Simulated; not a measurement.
# Ni4As4Se4, PBE: a self-consistent calculation at fixed positions

Program: an electronic-structure code (development build), plane waves with its own PAW datasets. The cell is a slab in vacuum. It was generated, and needn't be a real material.

## Input

Lengths are in Å, energies in eV and positions fractional. Keys for the starting density, mixing and convergence are left out.

```yaml
crystal:
  lattice:
    - [5.706001, 0.0, 0.0]
    - [-0.00524, -5.699983, 0.0]
    - [0.0, 0.0, 15.743316]
  atoms:
    - { symbol: Ni, position: [0.997772, 0.990404, 0.091338] }
    - { symbol: Ni, position: [0.497697, 0.002368, 0.276756] }
    - { symbol: Ni, position: [0.996127, 0.502774, 0.272075] }
    - { symbol: Ni, position: [0.495812, 0.487791, 0.089526] }
    - { symbol: As, position: [0.622843, 0.620435, 0.314389] }
    - { symbol: As, position: [0.134662, 0.376427, 0.044556] }
    - { symbol: As, position: [0.385007, 0.883999, 0.140291] }
    - { symbol: As, position: [0.876438, 0.117094, 0.226233] }
    - { symbol: Se, position: [0.376901, 0.360315, 0.234942] }
    - { symbol: Se, position: [0.873778, 0.62342, 0.135817] }
    - { symbol: Se, position: [0.623794, 0.128556, 0.046954] }
    - { symbol: Se, position: [0.112533, 0.870625, 0.321912] }
kpoints:
  mp_grid: { grid: [3, 3, 1], shift: [0.5, 0.0, 0.0] }
magnetization:
  spin_polarized: false
scf:
  occupations: { method: fermi_dirac }
  lower_state_search: "off"
hamiltonian:
  pseudopotentials: { kind: paw }
  xc: pbe
basis:
  ecutwfc: 420
```

## Result

- Free energy: -64660.3826 eV per cell, -5388.3652 eV per atom (its zero depends on the PAW datasets)
- Energy extrapolated to zero smearing: -64660.2443 eV per cell
- Valence electrons: 196
- k-points at the start of the run: 5
- Spin: not polarised

Electrons near each atom are the smooth valence density's integral over a sphere (radii in Å: Ni 1.38, As 1.40, Se 1.40). The spheres may overlap, only waves up to 11 Å⁻¹ are summed, and the values aren't ionic charges.

| Atom | Electrons |
|---|---|
| Ni 1 | 17.86 |
| Ni 2 | 17.95 |
| Ni 3 | 17.90 |
| Ni 4 | 17.89 |
| As 5 | 14.05 |
| As 6 | 14.00 |
| As 7 | 14.10 |
| As 8 | 14.12 |
| Se 9 | 15.23 |
| Se 10 | 15.18 |
| Se 11 | 15.12 |
| Se 12 | 15.06 |

Long-wave Fourier components of the smooth valence density, as its integral over the cell times exp(-iG·r), in electrons:

| h k l | d, Å | Re | Im |
|---|---|---|---|
| 0 0 1 | 15.743 | 64.4 | -144 |
| 0 0 2 | 7.872 | -45.6 | -50.1 |
| 1 0 0 | 5.706 | -0.70 | 0.72 |
| 0 1 0 | 5.700 | 1.02 | -1.40 |
| 1 0 1 | 5.364 | -0.69 | 1.91 |
| 1 0 -1 | 5.364 | -1.74 | 1.56 |
| 0 1 1 | 5.359 | 5.99 | -17.8 |
| 0 1 -1 | 5.359 | -7.02 | -16.0 |
| 0 0 3 | 5.248 | 20.6 | -4.80 |
| 1 0 2 | 4.620 | 2.48 | 0.70 |
| 1 0 -2 | 4.620 | -3.07 | -0.31 |
| 0 1 2 | 4.617 | -11.2 | -12.0 |
| 0 1 -2 | 4.617 | 10.8 | -12.5 |
| 1 -1 0 | 4.035 | 1.80 | -6.21 |

This state isn't known to be the ground state.
